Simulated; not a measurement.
# AgTi2, a composed functional: a self-consistent calculation at fixed positions

Program: an electronic-structure code (development build), plane waves with its own PAW datasets. The cell is a crystal's, with a point defect. It was generated, and needn't be a real material.

## Input

Lengths are in Å, energies in eV and positions fractional. Keys for the starting density, mixing and convergence are left out.

```yaml
crystal:
  lattice:
    - [5.840573, 0.0291, -0.008386]
    - [0.01455, 2.958098, 0.021354]
    - [-0.005891, 0.029999, 4.161342]
  atoms:
    - { symbol: Ag, position: [0.492303, 0.050907, 0.010382] }
    - { symbol: Ti, position: [0.2272, 0.450436, 0.448192] }
    - { symbol: Ti, position: [0.698385, 0.383179, 0.562382] }
kpoints:
  mp_grid: { grid: [3, 6, 4], shift: [0.5, 0.0, 0.5] }
magnetization:
  spin_polarized: false
scf:
  occupations: { method: methfessel_paxton, width: 0.1103 }
  lower_state_search: "off"
hamiltonian:
  pseudopotentials: { kind: paw }
  xc: { exchange: r2scan, correlation: pbe }
basis:
  ecutwfc: 500
```

## Result

- Free energy: -12608.5148 eV per cell, -4202.8383 eV per atom (its zero depends on the PAW datasets)
- Energy extrapolated to zero smearing: -12608.5152 eV per cell
- Valence electrons: 43
- k-points at the start of the run: 36
- Spin: not polarised

Electrons near each atom are the smooth valence density's integral over a sphere (radii in Å: Ag 1.40, Ti 1.40). The spheres may overlap, only waves up to 11 Å⁻¹ are summed, and the values aren't ionic charges.

| Atom | Electrons |
|---|---|
| Ag 1 | 18.28 |
| Ti 2 | 10.56 |
| Ti 3 | 10.71 |

Long-wave Fourier components of the smooth valence density, as its integral over the cell times exp(-iG·r), in electrons:

| h k l | d, Å | Re | Im |
|---|---|---|---|
| 1 0 0 | 5.840 | -18.7 | -1.23 |
| 0 0 1 | 4.161 | -1.64 | -0.42 |
| 1 0 -1 | 3.394 | -6.90 | 0.29 |
| 1 0 1 | 3.384 | -17.6 | -0.56 |
| 0 1 0 | 2.958 | 0.05 | -10.8 |
| 2 0 0 | 2.920 | 0.12 | -4.96 |
| 1 1 0 | 2.649 | -8.06 | 5.79 |
| 1 -1 0 | 2.628 | -11.8 | -3.76 |
| 0 1 1 | 2.427 | 20.1 | 1.65 |
| 0 1 -1 | 2.394 | 18.4 | 2.64 |
| 2 0 -1 | 2.394 | 19.0 | 6.48 |
| 2 0 1 | 2.387 | 20.8 | 5.25 |
| 1 1 1 | 2.247 | -8.59 | 3.64 |
| 1 -1 -1 | 2.236 | -11.1 | -3.34 |

This state isn't known to be the ground state.
